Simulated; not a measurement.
# Fe4Ni4, a composed functional: a self-consistent calculation at fixed positions

Program: an electronic-structure code (development build), plane waves with its own PAW datasets. The cell is a known structure type with other elements put in, at an estimated volume. It was generated, and needn't be a real material.

## Input

Lengths are in Å, energies in eV and positions fractional. Keys for the starting density, mixing and convergence are left out.

```yaml
crystal:
  lattice:
    - [5.24821142, 0.0, 0.0]
    - [0.0, 5.09043261, 0.0]
    - [0.0, 0.0, 3.21369885]
  atoms:
    - { symbol: Fe, position: [0.182, 0.007, 0.25] }
    - { symbol: Fe, position: [0.818, 0.993, 0.75] }
    - { symbol: Fe, position: [0.682, 0.493, 0.75] }
    - { symbol: Fe, position: [0.318, 0.507, 0.25] }
    - { symbol: Ni, position: [0.59, 0.182, 0.25] }
    - { symbol: Ni, position: [0.41, 0.818, 0.75] }
    - { symbol: Ni, position: [0.09, 0.318, 0.75] }
    - { symbol: Ni, position: [0.91, 0.682, 0.25] }
kpoints:
  mp_grid: { grid: [4, 4, 6], shift: [0.0, 0.5, 0.5] }
magnetization:
  spin_polarized: false
scf:
  occupations: { method: fermi_dirac }
  lower_state_search: "off"
hamiltonian:
  pseudopotentials: { kind: paw }
  xc: { exchange: r2scan, correlation: pbe }
basis:
  ecutwfc: 500
```

## Result

- Free energy: -41311.1971 eV per cell, -5163.8996 eV per atom (its zero depends on the PAW datasets)
- Energy extrapolated to zero smearing: -41310.9360 eV per cell
- Valence electrons: 136
- k-points at the start of the run: 18
- Spin: not polarised

Electrons near each atom are the smooth valence density's integral over a sphere (radii in Å: Fe 1.40, Ni 1.38). The spheres may overlap, only waves up to 11 Å⁻¹ are summed, and the values aren't ionic charges.

| Atom | Electrons |
|---|---|
| Fe 1 | 16.41 |
| Fe 2 | 16.41 |
| Fe 3 | 16.41 |
| Fe 4 | 16.41 |
| Ni 5 | 18.34 |
| Ni 6 | 18.34 |
| Ni 7 | 18.34 |
| Ni 8 | 18.34 |

Long-wave Fourier components of the smooth valence density, as its integral over the cell times exp(-iG·r), in electrons:

| h k l | d, Å | Re | Im |
|---|---|---|---|
| 1 1 0 | 3.654 | 0.29 | 0.00 |
| 1 -1 0 | 3.654 | 0.29 | 0.00 |
| 1 0 1 | 2.741 | -11.6 | 0.00 |
| 1 0 -1 | 2.741 | 11.6 | 0.00 |
| 2 0 0 | 2.624 | -6.02 | 0.00 |
| 0 2 0 | 2.545 | 8.26 | 0.00 |
| 1 1 1 | 2.413 | 36.2 | 0.00 |
| 1 1 -1 | 2.413 | -36.2 | 0.00 |
| 1 -1 1 | 2.413 | -36.2 | 0.00 |
| 1 -1 -1 | 2.413 | 36.2 | 0.00 |
| 2 1 0 | 2.332 | -40.0 | 0.00 |
| 2 -1 0 | 2.332 | 40.0 | 0.00 |
| 1 2 0 | 2.290 | 15.7 | 0.00 |
| 1 -2 0 | 2.290 | -15.7 | 0.00 |

This state isn't known to be the ground state.
